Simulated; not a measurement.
# Mo2Ge2Er2, a composed functional: a self-consistent calculation at fixed positions

Program: an electronic-structure code (development build), plane waves with its own PAW datasets. The cell is a known structure type with other elements put in, at an estimated volume. It was generated, and needn't be a real material.

## Input

Lengths are in Å, energies in eV and positions fractional. Keys for the starting density, mixing and convergence are left out.

```yaml
crystal:
  lattice:
    - [4.01654254, 0.0, 0.0]
    - [0.0, 4.01654254, 0.0]
    - [0.0, 0.0, 7.55390111]
  atoms:
    - { symbol: Mo, position: [0.75, 0.25, 0.0] }
    - { symbol: Mo, position: [0.25, 0.75, 0.0] }
    - { symbol: Ge, position: [0.25, 0.25, 0.2491] }
    - { symbol: Ge, position: [0.75, 0.75, 0.7509] }
    - { symbol: Er, position: [0.25, 0.25, 0.6569] }
    - { symbol: Er, position: [0.75, 0.75, 0.3431] }
kpoints:
  mp_grid: { grid: [5, 5, 3], shift: [0.5, 0.5, 0.5] }
magnetization:
  spin_polarized: false
scf:
  occupations: { method: cold, width: 0.1006 }
  lower_state_search: "off"
hamiltonian:
  pseudopotentials: { kind: paw }
  xc: { exchange: rpw86, correlation: lda }
basis:
  ecutwfc: 420
```

## Result

- Free energy: -43276.9479 eV per cell, -7212.8246 eV per atom (its zero depends on the PAW datasets)
- Energy extrapolated to zero smearing: -43276.9535 eV per cell
- Valence electrons: 100
- k-points at the start of the run: 12
- Spin: not polarised

Electrons near each atom are the smooth valence density's integral over a sphere (radii in Å: Mo 1.40, Ge 1.40, Er 1.40). The spheres may overlap, only waves up to 11 Å⁻¹ are summed, and the values aren't ionic charges.

| Atom | Electrons |
|---|---|
| Mo 1 | 12.65 |
| Mo 2 | 12.65 |
| Ge 3 | 13.25 |
| Ge 4 | 13.25 |
| Er 5 | 20.10 |
| Er 6 | 20.10 |

Long-wave Fourier components of the smooth valence density, as its integral over the cell times exp(-iG·r), in electrons:

| h k l | d, Å | Re | Im |
|---|---|---|---|
| 0 0 1 | 7.554 | 3.03 | 0.00 |
| 0 0 2 | 3.777 | -16.1 | 0.00 |
| 0 1 1 | 3.546 | 5.49 | 0.00 |
| 0 1 -1 | 3.546 | -5.49 | 0.00 |
| 1 0 1 | 3.546 | 5.49 | 0.00 |
| 1 0 -1 | 3.546 | -5.49 | 0.00 |
| 1 1 0 | 2.840 | -32.5 | 0.00 |
| 1 -1 0 | 2.840 | 32.5 | 0.00 |
| 0 1 2 | 2.752 | -25.4 | 0.00 |
| 0 1 -2 | 2.752 | 25.4 | 0.00 |
| 1 0 2 | 2.752 | -25.4 | 0.00 |
| 1 0 -2 | 2.752 | 25.4 | 0.00 |
| 1 1 1 | 2.658 | 28.3 | 0.00 |
| 1 1 -1 | 2.658 | 28.3 | 0.00 |

A later search on this cell and these settings reached a state 8.1 meV per atom lower, so the state above isn't the ground state.
